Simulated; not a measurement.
# Ni2Au4, PBE: a self-consistent calculation at fixed positions

Program: an electronic-structure code (development build), plane waves with its own PAW datasets. The cell is a known structure type with other elements put in, then strained and with its atoms displaced. It was generated, and needn't be a real material.

## Input

Lengths are in Å, energies in eV and positions fractional. Keys for the starting density, mixing and convergence are left out.

```yaml
crystal:
  lattice:
    - [-2.607778, 2.69007, 2.3505]
    - [2.611874, -2.676557, 2.339491]
    - [2.652177, 2.720956, -2.334703]
  atoms:
    - { symbol: Ni, position: [0.250653, 0.263584, 0.002237] }
    - { symbol: Ni, position: [0.749334, 0.747961, 0.008275] }
    - { symbol: Au, position: [0.637395, 0.141527, 0.78985] }
    - { symbol: Au, position: [0.159263, 0.374695, 0.499421] }
    - { symbol: Au, position: [0.346804, 0.853545, 0.200171] }
    - { symbol: Au, position: [0.850847, 0.640111, 0.507187] }
kpoints:
  mp_grid: { grid: [5, 5, 5], shift: [0.0, 0.5, 0.5] }
magnetization:
  spin_polarized: false
scf:
  occupations: { method: methfessel_paxton, width: 0.0167 }
  lower_state_search: "off"
hamiltonian:
  pseudopotentials: { kind: paw }
  xc: pbe
basis:
  ecutwfc: 420
```

## Result

- Free energy: -64265.2223 eV per cell, -10710.8704 eV per atom (its zero depends on the PAW datasets)
- Energy extrapolated to zero smearing: -64265.2223 eV per cell
- Valence electrons: 112
- k-points at the start of the run: 63
- Spin: not polarised

Electrons near each atom are the smooth valence density's integral over a sphere (radii in Å: Ni 1.38, Au 1.40). The spheres may overlap, only waves up to 11 Å⁻¹ are summed, and the values aren't ionic charges.

| Atom | Electrons |
|---|---|
| Ni 1 | 19.28 |
| Ni 2 | 19.26 |
| Au 3 | 18.79 |
| Au 4 | 18.94 |
| Au 5 | 18.82 |
| Au 6 | 18.92 |

Long-wave Fourier components of the smooth valence density, as its integral over the cell times exp(-iG·r), in electrons:

| h k l | d, Å | Re | Im |
|---|---|---|---|
| 0 0 1 | 3.804 | 10.0 | -0.18 |
| 1 -1 0 | 3.742 | 8.73 | 0.24 |
| 1 0 0 | 3.554 | -1.31 | -1.28 |
| 0 1 -1 | 3.534 | 0.82 | -0.22 |
| 0 1 0 | 3.505 | -2.84 | 1.13 |
| 1 0 -1 | 3.499 | 0.49 | 0.42 |
| 1 -1 1 | 2.705 | 15.5 | -0.29 |
| 1 -1 -1 | 2.632 | 14.7 | 1.57 |
| 1 1 -1 | 2.345 | 11.9 | -0.34 |
| 1 0 1 | 2.158 | -23.8 | -0.72 |
| 0 1 -2 | 2.147 | -28.0 | 0.70 |
| 2 -1 0 | 2.133 | 25.0 | 0.58 |
| 0 1 1 | 2.127 | 24.0 | 0.04 |
| 1 -2 1 | 2.126 | 19.9 | 0.90 |

This state isn't known to be the ground state.
